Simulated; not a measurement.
# IrBi2, PBE with spin-orbit coupling: a self-consistent calculation at fixed positions

Program: an electronic-structure code (development build), plane waves with its own PAW datasets. The cell is a known structure type with other elements put in, then strained and with its atoms displaced. It was generated, and needn't be a real material.

## Input

Lengths are in Å, energies in eV and positions fractional. Keys for the starting density, mixing and convergence are left out.

```yaml
crystal:
  lattice:
    - [4.887603, 0.065327, 0.033698]
    - [0.065327, 5.02697, -0.010657]
    - [0.022199, -0.007021, 3.27751]
  atoms:
    - { symbol: Ir, position: [0.998684, 0.006784, 0.001171], spin: 1, spin_axis: [0.00677, -0.00214, 0.99997] }
    - { symbol: Bi, position: [0.003896, 0.49472, 0.506883] }
    - { symbol: Bi, position: [0.494, 0.99856, 0.514013] }
kpoints:
  mp_grid: { grid: [4, 4, 6], shift: [0.0, 0.5, 0.5] }
magnetization:
  noncollinear: true
  spin_orbit: true
scf:
  occupations: { method: gaussian, width: 0.1545 }
hamiltonian:
  pseudopotentials: { kind: paw_fr }
  xc: pbe
basis:
  ecutwfc: 420
```

## Result

- Free energy: -36842.4363 eV per cell, -12280.8121 eV per atom (its zero depends on the PAW datasets)
- Energy extrapolated to zero smearing: -36842.4196 eV per cell
- Valence electrons: 47
- k-points at the start of the run: 96
- Spin: spinor wavefunctions, with every site's spin moment under 0.01 μB

Electrons near each atom are the smooth valence density's integral over a sphere (radii in Å: Ir 1.40, Bi 1.40). The spheres may overlap, only waves up to 11 Å⁻¹ are summed, and the values aren't ionic charges.

| Atom | Electrons |
|---|---|
| Ir 1 | 15.81 |
| Bi 2 | 12.83 |
| Bi 3 | 12.86 |

Long-wave Fourier components of the smooth valence density, as its integral over the cell times exp(-iG·r), in electrons:

| h k l | d, Å | Re | Im |
|---|---|---|---|
| 0 1 0 | 5.026 | 13.9 | -0.88 |
| 1 0 0 | 4.886 | 13.7 | -0.60 |
| 1 1 0 | 3.550 | -6.97 | -0.92 |
| 1 -1 0 | 3.458 | -6.79 | 0.84 |
| 0 0 1 | 3.277 | -6.36 | 1.05 |
| 0 1 -1 | 2.751 | 9.10 | -0.49 |
| 0 1 1 | 2.740 | 9.05 | 0.03 |
| 1 0 1 | 2.739 | 9.03 | 0.14 |
| 1 0 -1 | 2.705 | 8.82 | 0.88 |
| 0 2 0 | 2.513 | 20.8 | -0.17 |
| 2 0 0 | 2.443 | 19.9 | 0.28 |
| 1 1 1 | 2.416 | 19.7 | -0.79 |
| 1 1 -1 | 2.400 | 19.5 | 0.88 |
| 1 -1 1 | 2.394 | 19.4 | -0.61 |

This state isn't known to be the ground state.
